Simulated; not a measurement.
# Ti2Zn2, r2SCAN: a self-consistent calculation at fixed positions

Program: an electronic-structure code (development build), plane waves with its own PAW datasets. The cell is a known structure type with other elements put in, then strained and with its atoms displaced. It was generated, and needn't be a real material.

## Input

Lengths are in Å, energies in eV and positions fractional. Keys for the starting density, mixing and convergence are left out.

```yaml
crystal:
  lattice:
    - [2.676048, -0.008754, 0.004233]
    - [-0.008754, 2.68954, -0.00425]
    - [0.013052, -0.013103, 8.330123]
  atoms:
    - { symbol: Ti, position: [0.011105, 0.528296, 0.624726] }
    - { symbol: Ti, position: [0.495757, 0.040962, 0.37516] }
    - { symbol: Zn, position: [0.972658, 0.514109, 0.108048] }
    - { symbol: Zn, position: [0.554553, 0.032471, 0.862616] }
kpoints:
  mp_grid: { grid: [7, 7, 2], shift: [0.0, 0.5, 0.0] }
magnetization:
  spin_polarized: false
scf:
  occupations: { method: fermi_dirac }
  lower_state_search: "off"
hamiltonian:
  pseudopotentials: { kind: paw }
  xc: r2scan
basis:
  ecutwfc: 500
```

## Result

- Free energy: -11660.6190 eV per cell, -2915.1547 eV per atom (its zero depends on the PAW datasets)
- Energy extrapolated to zero smearing: -11660.5822 eV per cell
- Valence electrons: 48
- k-points at the start of the run: 50
- Spin: not polarised

Electrons near each atom are the smooth valence density's integral over a sphere (radii in Å: Ti 1.40, Zn 1.40). The spheres may overlap, only waves up to 11 Å⁻¹ are summed, and the values aren't ionic charges.

| Atom | Electrons |
|---|---|
| Ti 1 | 11.15 |
| Ti 2 | 11.03 |
| Zn 3 | 11.41 |
| Zn 4 | 11.53 |

Long-wave Fourier components of the smooth valence density, as its integral over the cell times exp(-iG·r), in electrons:

| h k l | d, Å | Re | Im |
|---|---|---|---|
| 0 0 1 | 8.330 | 0.44 | 1.50 |
| 0 0 2 | 4.165 | 0.69 | 0.09 |
| 0 0 3 | 2.777 | -1.04 | -3.00 |
| 0 1 0 | 2.689 | -0.26 | -1.42 |
| 1 0 0 | 2.676 | 0.35 | 3.39 |
| 0 1 -1 | 2.562 | -0.68 | -2.00 |
| 0 1 1 | 2.557 | -1.29 | 1.73 |
| 1 0 1 | 2.550 | 0.24 | 1.74 |
| 1 0 -1 | 2.545 | 2.13 | 4.51 |
| 0 1 -2 | 2.263 | -6.94 | -24.0 |
| 0 1 2 | 2.256 | 1.84 | 24.7 |
| 1 0 2 | 2.255 | 1.09 | -24.4 |
| 1 0 -2 | 2.248 | 3.86 | 24.0 |
| 0 0 4 | 2.083 | -22.3 | -4.73 |

This state isn't known to be the ground state.
